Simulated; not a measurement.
# Cr2O6Sr2, PBEsol +U: a self-consistent calculation at fixed positions

Program: an electronic-structure code (development build), plane waves with its own PAW datasets. The cell is a known structure type with other elements put in, at an estimated volume. It was generated, and needn't be a real material.

## Input

Lengths are in Å, energies in eV and positions fractional. Keys for the starting density, mixing and convergence are left out.

```yaml
crystal:
  lattice:
    - [3.7749812, 0.0, 0.0]
    - [0.0, 3.7749812, 0.0]
    - [0.0, 0.0, 7.5499624]
  atoms:
    - { symbol: Cr, position: [0.0, 0.0, 0.0], spin: -0.23 }
    - { symbol: Cr, position: [0.0, 0.0, 0.5], spin: -0.23 }
    - { symbol: O, position: [0.5, 0.0, 0.0] }
    - { symbol: O, position: [0.5, 0.0, 0.5] }
    - { symbol: O, position: [0.0, 0.5, 0.0] }
    - { symbol: O, position: [0.0, 0.5, 0.5] }
    - { symbol: O, position: [0.0, 0.0, 0.25] }
    - { symbol: O, position: [0.0, 0.0, 0.75] }
    - { symbol: Sr, position: [0.5, 0.5, 0.25] }
    - { symbol: Sr, position: [0.5, 0.5, 0.75] }
kpoints:
  mp_grid: { grid: [5, 5, 3], shift: [0.0, 0.0, 0.5] }
magnetization:
  spin_polarized: true
scf:
  occupations: { method: fermi_dirac }
  lower_state_search: "off"
hamiltonian:
  pseudopotentials: { kind: paw }
  xc: pbesol
  hubbard:
    projectors: all-electron-ortho-atomic
    sites: [{ species: Cr, l: d, u_eff: 5.23 }]
basis:
  ecutwfc: 420
```

## Result

- Free energy: -17048.0711 eV per cell, -1704.8071 eV per atom (its zero depends on the PAW datasets)
- Valence electrons: 84
- Spin: collinear
- Total spin moment of the cell: about -4.0 μB

Electrons near each atom are the smooth valence density's integral over a sphere (radii in Å: Cr 1.40, O 0.95, Sr 1.40). The spheres may overlap, only waves up to 11 Å⁻¹ are summed, and the values aren't ionic charges. The spin moments are the program's own, from other spheres that don't overlap.

| Atom | Electrons | Spin moment, μB |
|---|---|---|
| Cr 1 | 14.96 | -1.96 |
| Cr 2 | 14.96 | -1.96 |
| O 3 | 5.74 | 0.14 |
| O 4 | 5.74 | 0.14 |
| O 5 | 5.74 | 0.14 |
| O 6 | 5.74 | 0.14 |
| O 7 | 5.74 | 0.14 |
| O 8 | 5.74 | 0.14 |
| Sr 9 | 8.15 | 0.00 |
| Sr 10 | 8.15 | 0.00 |

Long-wave Fourier components of the smooth valence density, as its integral over the cell times exp(-iG·r), in electrons:

| h k l | d, Å | Re | Im |
|---|---|---|---|
| 0 0 2 | 3.775 | 19.2 | 0.00 |
| 0 1 0 | 3.775 | 19.2 | 0.00 |
| 1 0 0 | 3.775 | 19.2 | 0.00 |
| 0 1 2 | 2.669 | 16.6 | 0.00 |
| 0 1 -2 | 2.669 | 16.6 | 0.00 |
| 1 0 2 | 2.669 | 16.6 | 0.00 |
| 1 0 -2 | 2.669 | 16.6 | 0.00 |
| 1 1 0 | 2.669 | 16.6 | 0.00 |
| 1 -1 0 | 2.669 | 16.6 | 0.00 |
| 1 1 2 | 2.179 | -11.6 | 0.00 |
| 1 1 -2 | 2.179 | -11.6 | 0.00 |
| 1 -1 2 | 2.179 | -11.6 | 0.00 |
| 1 -1 -2 | 2.179 | -11.6 | 0.00 |
| 0 0 4 | 1.887 | 32.8 | 0.00 |

This state isn't known to be the ground state.
